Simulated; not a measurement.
# Zn4Na3WO6, a composed functional: a self-consistent calculation at fixed positions

Program: an electronic-structure code (development build), plane waves with its own PAW datasets. The cell is a crystal's, with a point defect. It was generated, and needn't be a real material.

## Input

Lengths are in Å, energies in eV and positions fractional. Keys for the starting density, mixing and convergence are left out.

```yaml
crystal:
  lattice:
    - [5.725393, 0.024827, 0.022755]
    - [0.02539, 5.804892, 0.006194]
    - [-2.658202, -0.006183, 5.090795]
  atoms:
    - { symbol: Zn, position: [0.338269, 0.126781, 0.07624] }
    - { symbol: Zn, position: [0.663714, 0.618798, 0.424009] }
    - { symbol: Zn, position: [0.668586, 0.87925, 0.933239] }
    - { symbol: Zn, position: [0.338374, 0.378576, 0.579473] }
    - { symbol: Na, position: [0.152425, 0.847563, 0.408837] }
    - { symbol: Na, position: [0.851097, 0.346017, 0.093104] }
    - { symbol: W, position: [0.847001, 0.160524, 0.594451] }
    - { symbol: Na, position: [0.145669, 0.655427, 0.905573] }
    - { symbol: O, position: [0.377169, 0.424604, 0.250554] }
    - { symbol: O, position: [0.632703, 0.9257, 0.255636] }
    - { symbol: O, position: [0.624562, 0.583291, 0.747408] }
    - { symbol: O, position: [0.365211, 0.080526, 0.742841] }
    - { symbol: O, position: [0.001562, 0.995656, 0.004411] }
    - { symbol: O, position: [0.000459, 0.494049, 0.506045] }
kpoints:
  mp_grid: { grid: [4, 3, 4], shift: [0.5, 0.5, 0.0] }
magnetization:
  spin_polarized: false
scf:
  occupations: { method: fermi_dirac }
  lower_state_search: "off"
hamiltonian:
  pseudopotentials: { kind: paw }
  xc: { exchange: { rpbe: 0.56, pbe: 0.44 }, correlation: lda }
basis:
  ecutwfc: 420
```

## Result

- Free energy: -31851.7035 eV per cell, -2275.1217 eV per atom (its zero depends on the PAW datasets)
- Energy extrapolated to zero smearing: -31851.5974 eV per cell
- Valence electrons: 125
- k-points at the start of the run: 24
- Spin: not polarised

Electrons near each atom are the smooth valence density's integral over a sphere (radii in Å: Zn 1.40, Na 1.40, W 1.40, O 0.95). The spheres may overlap, only waves up to 11 Å⁻¹ are summed, and the values aren't ionic charges.

| Atom | Electrons |
|---|---|
| Zn 1 | 12.09 |
| Zn 2 | 12.20 |
| Zn 3 | 12.10 |
| Zn 4 | 12.15 |
| Na 5 | 8.52 |
| Na 6 | 8.52 |
| W 7 | 12.23 |
| Na 8 | 8.52 |
| O 9 | 5.76 |
| O 10 | 5.76 |
| O 11 | 5.75 |
| O 12 | 5.72 |
| O 13 | 5.77 |
| O 14 | 5.77 |

Long-wave Fourier components of the smooth valence density, as its integral over the cell times exp(-iG·r), in electrons:

| h k l | d, Å | Re | Im |
|---|---|---|---|
| 0 1 0 | 5.805 | 1.46 | -3.61 |
| 0 0 1 | 5.101 | -2.88 | 1.78 |
| 1 0 0 | 5.086 | -5.22 | 2.81 |
| 1 0 -1 | 4.898 | -0.15 | -3.05 |
| 1 1 0 | 3.842 | -7.41 | 0.25 |
| 0 1 1 | 3.836 | 20.8 | 1.68 |
| 0 1 -1 | 3.828 | 18.6 | 1.91 |
| 1 -1 0 | 3.809 | 9.70 | 1.13 |
| 1 1 -1 | 3.755 | -7.36 | 0.53 |
| 1 -1 -1 | 3.732 | -3.37 | -0.47 |
| 1 0 1 | 2.981 | 0.54 | 0.47 |
| 0 2 0 | 2.902 | 9.99 | -0.13 |
| 1 0 -2 | 2.868 | 20.4 | 0.92 |
| 2 0 -1 | 2.860 | 0.53 | 0.09 |

This state isn't known to be the ground state.
